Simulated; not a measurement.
# H8Cl4Na4, PBE: a self-consistent calculation at fixed positions

Program: an electronic-structure code (development build), plane waves with its own PAW datasets. The cell is a known structure type with other elements put in, then strained and with its atoms displaced. It was generated, and needn't be a real material.

## Input

Lengths are in Å, energies in eV and positions fractional. Keys for the starting density, mixing and convergence are left out.

```yaml
crystal:
  lattice:
    - [-5.137206, 0.03266, 4.557782]
    - [5.159678, 0.001951, 4.582729]
    - [-0.006704, 6.115098, 4.592703]
  atoms:
    - { symbol: H, position: [0.329775, 0.426174, 0.877797] }
    - { symbol: H, position: [0.294916, 0.237256, 0.119254] }
    - { symbol: H, position: [0.585643, 0.668129, 0.112522] }
    - { symbol: H, position: [0.810372, 0.703467, 0.888954] }
    - { symbol: H, position: [0.412948, 0.82312, 0.617777] }
    - { symbol: H, position: [0.431783, 0.020203, 0.412233] }
    - { symbol: H, position: [0.160198, 0.58976, 0.368098] }
    - { symbol: H, position: [0.984613, 0.550792, 0.620184] }
    - { symbol: Cl, position: [0.230406, 0.248255, 0.000119] }
    - { symbol: Cl, position: [0.777798, 0.748536, 0.996927] }
    - { symbol: Cl, position: [0.510889, 0.024366, 0.481488] }
    - { symbol: Cl, position: [0.996917, 0.485118, 0.484652] }
    - { symbol: Na, position: [0.859044, 0.847853, 0.283127] }
    - { symbol: Na, position: [0.149207, 0.155279, 0.702386] }
    - { symbol: Na, position: [0.889321, 0.403585, 0.197226] }
    - { symbol: Na, position: [0.62244, 0.133104, 0.783888] }
kpoints:
  mp_grid: { grid: [3, 3, 3], shift: [0.5, 0.5, 0.5] }
magnetization:
  spin_polarized: false
scf:
  occupations: { method: fermi_dirac }
  lower_state_search: "off"
hamiltonian:
  pseudopotentials: { kind: paw }
  xc: pbe
basis:
  ecutwfc: 420
```

## Result

- Free energy: -10359.4358 eV per cell, -647.4647 eV per atom (its zero depends on the PAW datasets)
- Energy extrapolated to zero smearing: -10359.2896 eV per cell
- Valence electrons: 72
- k-points at the start of the run: 14
- Spin: not polarised

Electrons near each atom are the smooth valence density's integral over a sphere (radii in Å: H 0.66, Cl 1.28, Na 1.40). The spheres may overlap, only waves up to 11 Å⁻¹ are summed, and the values aren't ionic charges.

| Atom | Electrons |
|---|---|
| H 1 | 1.06 |
| H 2 | 0.99 |
| H 3 | 0.98 |
| H 4 | 1.35 |
| H 5 | 0.87 |
| H 6 | 1.47 |
| H 7 | 1.20 |
| H 8 | 0.84 |
| Cl 9 | 6.92 |
| Cl 10 | 7.02 |
| Cl 11 | 7.00 |
| Cl 12 | 6.91 |
| Na 13 | 8.31 |
| Na 14 | 8.31 |
| Na 15 | 8.33 |
| Na 16 | 8.31 |

Long-wave Fourier components of the smooth valence density, as its integral over the cell times exp(-iG·r), in electrons:

| h k l | d, Å | Re | Im |
|---|---|---|---|
| 0 0 1 | 6.098 | 0.27 | -0.89 |
| 0 1 1 | 5.978 | 9.03 | 9.01 |
| 1 0 1 | 5.976 | 10.4 | -7.24 |
| 0 1 0 | 5.970 | 6.14 | -10.3 |
| 1 0 0 | 5.928 | 10.7 | 9.08 |
| 1 -1 0 | 5.148 | -0.30 | -1.77 |
| 1 1 1 | 4.570 | 0.14 | 2.31 |
| 1 -1 1 | 3.945 | 12.9 | -0.07 |
| 1 -1 -1 | 3.922 | 14.6 | -0.91 |
| 1 1 2 | 3.670 | -28.1 | -1.68 |
| 1 1 0 | 3.644 | -25.0 | 1.27 |
| 1 0 2 | 3.506 | -11.1 | -13.6 |
| 0 1 2 | 3.499 | -12.0 | 11.6 |
| 0 1 -1 | 3.494 | -15.0 | -10.7 |

This state isn't known to be the ground state.
